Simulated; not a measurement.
# Pb6HfTe4, r2SCAN: a self-consistent calculation at fixed positions

Program: an electronic-structure code (development build), plane waves with its own PAW datasets. The cell is a known structure type with other elements put in, at an estimated volume. It was generated, and needn't be a real material.

## Input

Lengths are in Å, energies in eV and positions fractional. Keys for the starting density, mixing and convergence are left out.

```yaml
crystal:
  lattice:
    - [7.052514, 0.0, 0.0]
    - [0.651983, 7.081896, 0.0]
    - [2.024392, 2.093512, 7.667121]
  atoms:
    - { symbol: Pb, position: [0.1227, 0.6477, 0.1084] }
    - { symbol: Pb, position: [0.8773, 0.3523, 0.8916] }
    - { symbol: Hf, position: [0.0, 0.0, 0.0] }
    - { symbol: Pb, position: [0.2157, 0.0229, 0.6954] }
    - { symbol: Pb, position: [0.7843, 0.9771, 0.3046] }
    - { symbol: Pb, position: [0.27, 0.127, 0.0884] }
    - { symbol: Pb, position: [0.73, 0.873, 0.9116] }
    - { symbol: Te, position: [0.50408, 0.4202, 0.28775] }
    - { symbol: Te, position: [0.49592, 0.5798, 0.71225] }
    - { symbol: Te, position: [0.27738, 0.68076, 0.45809] }
    - { symbol: Te, position: [0.72262, 0.31924, 0.54191] }
kpoints:
  mp_grid: { grid: [3, 3, 3], shift: [0.5, 0.0, 0.0] }
magnetization:
  spin_polarized: false
scf:
  occupations: { method: methfessel_paxton, width: 0.0237 }
  lower_state_search: "off"
hamiltonian:
  pseudopotentials: { kind: paw }
  xc: r2scan
basis:
  ecutwfc: 500
```

## Result

- Free energy: -115230.1212 eV per cell, -10475.4656 eV per atom (its zero depends on the PAW datasets)
- Energy extrapolated to zero smearing: -115230.1212 eV per cell
- Valence electrons: 174
- k-points at the start of the run: 14
- Spin: not polarised

Electrons near each atom are the smooth valence density's integral over a sphere (radii in Å: Pb 1.40, Hf 1.40, Te 1.40). The spheres may overlap, only waves up to 11 Å⁻¹ are summed, and the values aren't ionic charges.

| Atom | Electrons |
|---|---|
| Pb 1 | 12.07 |
| Pb 2 | 12.07 |
| Hf 3 | 24.93 |
| Pb 4 | 12.05 |
| Pb 5 | 12.05 |
| Pb 6 | 12.06 |
| Pb 7 | 12.06 |
| Te 8 | 14.05 |
| Te 9 | 14.05 |
| Te 10 | 14.06 |
| Te 11 | 14.06 |

Long-wave Fourier components of the smooth valence density, as its integral over the cell times exp(-iG·r), in electrons:

| h k l | d, Å | Re | Im |
|---|---|---|---|
| 0 0 1 | 7.667 | 21.6 | 0.00 |
| 1 0 0 | 6.832 | 10.2 | 0.00 |
| 0 1 0 | 6.832 | 13.4 | 0.00 |
| 0 1 1 | 5.936 | 34.9 | 0.00 |
| 1 0 1 | 5.813 | 35.4 | 0.00 |
| 1 1 1 | 5.007 | 20.1 | 0.00 |
| 1 1 0 | 4.893 | 56.3 | 0.00 |
| 1 -1 0 | 4.771 | 22.7 | 0.00 |
| 1 0 -1 | 4.599 | 46.1 | 0.00 |
| 0 1 -1 | 4.541 | 32.8 | 0.00 |
| 1 -1 -1 | 4.092 | 28.5 | 0.00 |
| 1 -1 1 | 4.011 | 26.7 | 0.00 |
| 0 0 2 | 3.834 | 17.4 | 0.00 |
| 0 1 2 | 3.797 | 14.3 | 0.00 |

This state isn't known to be the ground state.
